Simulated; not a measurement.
# Re4, PBE +U: a self-consistent calculation at fixed positions

Program: an electronic-structure code (development build), plane waves with its own PAW datasets. The cell is strained, with displaced atoms. It was generated, and needn't be a real material.

## Input

Lengths are in Å, energies in eV and positions fractional. Keys for the starting density, mixing and convergence are left out.

```yaml
crystal:
  lattice:
    - [4.057945, 2.341279, 0.059849]
    - [-1.442548, 2.49699, 0.068193]
    - [1.300961, 2.542399, 4.591141]
  atoms:
    - { symbol: Re, position: [0.011201, 0.376086, 0.26006], spin: 2, spin_axis: [-0.87157, 0.42714, -0.24066] }
    - { symbol: Re, position: [0.527023, 0.893809, 0.271944], spin: 2, spin_axis: [0.56261, -0.51415, 0.6474] }
    - { symbol: Re, position: [0.484991, 0.164208, 0.72157], spin: 2, spin_axis: [-0.98986, 0.058, 0.12968] }
    - { symbol: Re, position: [0.928081, 0.628992, 0.812042], spin: 2, spin_axis: [0.33007, 0.9307, 0.15767] }
kpoints:
  mp_grid: { grid: [5, 7, 4], shift: [0.0, 0.0, 0.0] }
magnetization:
  noncollinear: true
  spin_orbit: false
scf:
  occupations: { method: gaussian, width: 0.0229 }
hamiltonian:
  pseudopotentials: { kind: paw }
  xc: pbe
  hubbard:
    projectors: all-electron-ortho-atomic
    sites: [{ species: Re, l: d, u_eff: 2.07 }]
basis:
  ecutwfc: 420
```

## Result

- Free energy: -43461.6537 eV per cell, -10865.4134 eV per atom (its zero depends on the PAW datasets)
- Energy extrapolated to zero smearing: -43461.6530 eV per cell
- Valence electrons: 60
- k-points at the start of the run: 140
- Spin: spinor wavefunctions
- Total spin moment of the cell: about (0.0, 0.0, -0.1) μB

Electrons near each atom are the smooth valence density's integral over a sphere (radii in Å: Re 1.40). The spheres may overlap, only waves up to 11 Å⁻¹ are summed, and the values aren't ionic charges. The spin moments are the program's own, under a smooth weight round each atom that overlaps its neighbours', so an atom can show some of a neighbour's spin and they needn't add up to the total.

| Atom | Electrons | Spin moment (x, y, z), μB |
|---|---|---|
| Re 1 | 13.94 | 0.00, 0.00, -0.01 |
| Re 2 | 14.02 | -0.01, 0.00, -0.01 |
| Re 3 | 13.96 | -0.01, -0.01, -0.02 |
| Re 4 | 13.94 | -0.01, -0.01, -0.02 |

Eigenvalues of the Hubbard occupation matrices (spin and orbital together):

- Re 1 5d: 0.52 0.52 0.56 0.57 0.60 0.60 0.63 0.63 0.66 0.67
- Re 2 5d: 0.53 0.54 0.56 0.56 0.62 0.62 0.63 0.64 0.65 0.65
- Re 3 5d: 0.56 0.57 0.57 0.58 0.58 0.58 0.63 0.63 0.64 0.65
- Re 4 5d: 0.54 0.55 0.57 0.57 0.60 0.60 0.63 0.63 0.64 0.65

Long-wave Fourier components of the smooth valence density, as its integral over the cell times exp(-iG·r), in electrons:

| h k l | d, Å | Re | Im |
|---|---|---|---|
| 0 0 1 | 4.522 | 0.02 | -0.91 |
| 1 0 1 | 4.202 | 4.15 | -0.03 |
| 1 0 0 | 4.117 | -0.92 | 4.78 |
| 0 1 1 | 2.784 | -2.51 | 1.43 |
| 0 1 0 | 2.708 | -0.74 | -1.61 |
| 1 0 2 | 2.564 | -0.84 | 3.59 |
| 1 0 -1 | 2.506 | 5.34 | 2.20 |
| 1 -1 0 | 2.456 | -13.2 | -2.32 |
| 1 1 1 | 2.453 | -14.8 | 1.76 |
| 2 0 1 | 2.342 | -8.86 | -0.36 |
| 0 0 2 | 2.261 | -20.1 | 4.19 |
| 1 1 2 | 2.206 | 16.5 | -3.69 |
| 1 -1 -1 | 2.183 | -16.7 | -5.15 |
| 0 1 2 | 2.135 | -4.83 | -0.80 |

This state isn't known to be the ground state.
